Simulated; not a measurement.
# Ta4Se8Rb2Cu2, r2SCAN: a self-consistent calculation at fixed positions

Program: an electronic-structure code (development build), plane waves with its own PAW datasets. The cell is a known structure type with other elements put in, at an estimated volume. It was generated, and needn't be a real material.

## Input

Lengths are in Å, energies in eV and positions fractional. Keys for the starting density, mixing and convergence are left out.

```yaml
crystal:
  lattice:
    - [3.980477, 0.0, 0.0]
    - [1.990238, -6.796936, 0.0]
    - [0.0, 0.0, -13.794648]
  atoms:
    - { symbol: Ta, position: [0.36583, 0.26834, 0.93691] }
    - { symbol: Ta, position: [0.63417, 0.73166, 0.43691] }
    - { symbol: Ta, position: [0.63417, 0.73166, 0.06309] }
    - { symbol: Ta, position: [0.36583, 0.26834, 0.56309] }
    - { symbol: Se, position: [0.0, 0.0, 0.0] }
    - { symbol: Se, position: [0.0, 0.0, 0.5] }
    - { symbol: Rb, position: [0.11032, 0.77936, 0.75] }
    - { symbol: Rb, position: [0.88968, 0.22064, 0.25] }
    - { symbol: Se, position: [0.43042, 0.13916, 0.75] }
    - { symbol: Se, position: [0.56958, 0.86084, 0.25] }
    - { symbol: Se, position: [0.26343, 0.47314, 0.39051] }
    - { symbol: Se, position: [0.73657, 0.52686, 0.89051] }
    - { symbol: Se, position: [0.73657, 0.52686, 0.60949] }
    - { symbol: Se, position: [0.26343, 0.47314, 0.10949] }
    - { symbol: Cu, position: [0.8366, 0.3268, 0.75] }
    - { symbol: Cu, position: [0.1634, 0.6732, 0.25] }
kpoints:
  mp_grid: { grid: [5, 3, 2], shift: [0.0, 0.5, 0.0] }
magnetization:
  spin_polarized: false
scf:
  occupations: { method: fermi_dirac }
  lower_state_search: "off"
hamiltonian:
  pseudopotentials: { kind: paw }
  xc: r2scan
basis:
  ecutwfc: 500
```

## Result

- Free energy: -103427.3568 eV per cell, -6464.2098 eV per atom (its zero depends on the PAW datasets)
- Energy extrapolated to zero smearing: -103427.1199 eV per cell
- Valence electrons: 236
- k-points at the start of the run: 16
- Spin: not polarised

Electrons near each atom are the smooth valence density's integral over a sphere (radii in Å: Ta 1.40, Se 1.40, Rb 1.40, Cu 1.40). The spheres may overlap, only waves up to 11 Å⁻¹ are summed, and the values aren't ionic charges.

| Atom | Electrons |
|---|---|
| Ta 1 | 10.85 |
| Ta 2 | 10.85 |
| Ta 3 | 10.85 |
| Ta 4 | 10.85 |
| Se 5 | 15.05 |
| Se 6 | 15.05 |
| Rb 7 | 7.53 |
| Rb 8 | 7.53 |
| Se 9 | 15.25 |
| Se 10 | 15.25 |
| Se 11 | 15.23 |
| Se 12 | 15.23 |
| Se 13 | 15.23 |
| Se 14 | 15.23 |
| Cu 15 | 18.79 |
| Cu 16 | 18.79 |

Long-wave Fourier components of the smooth valence density, as its integral over the cell times exp(-iG·r), in electrons:

| h k l | d, Å | Re | Im |
|---|---|---|---|
| 0 0 2 | 6.897 | -8.19 | 0.00 |
| 0 1 0 | 6.797 | -28.7 | 0.00 |
| 0 1 1 | 6.097 | 49.5 | 0.00 |
| 0 1 -1 | 6.097 | -49.5 | 0.00 |
| 0 1 2 | 4.841 | 9.61 | 0.00 |
| 0 1 -2 | 4.841 | 9.61 | 0.00 |
| 1 1 0 | 3.820 | 1.14 | 0.00 |
| 1 0 0 | 3.820 | 1.14 | 0.00 |
| 0 1 3 | 3.809 | -14.1 | 0.00 |
| 0 1 -3 | 3.809 | 14.1 | 0.00 |
| 1 1 1 | 3.682 | 31.8 | 0.00 |
| 1 1 -1 | 3.682 | -31.8 | 0.00 |
| 1 0 1 | 3.682 | -31.8 | 0.00 |
| 1 0 -1 | 3.682 | 31.8 | 0.00 |

This state isn't known to be the ground state.
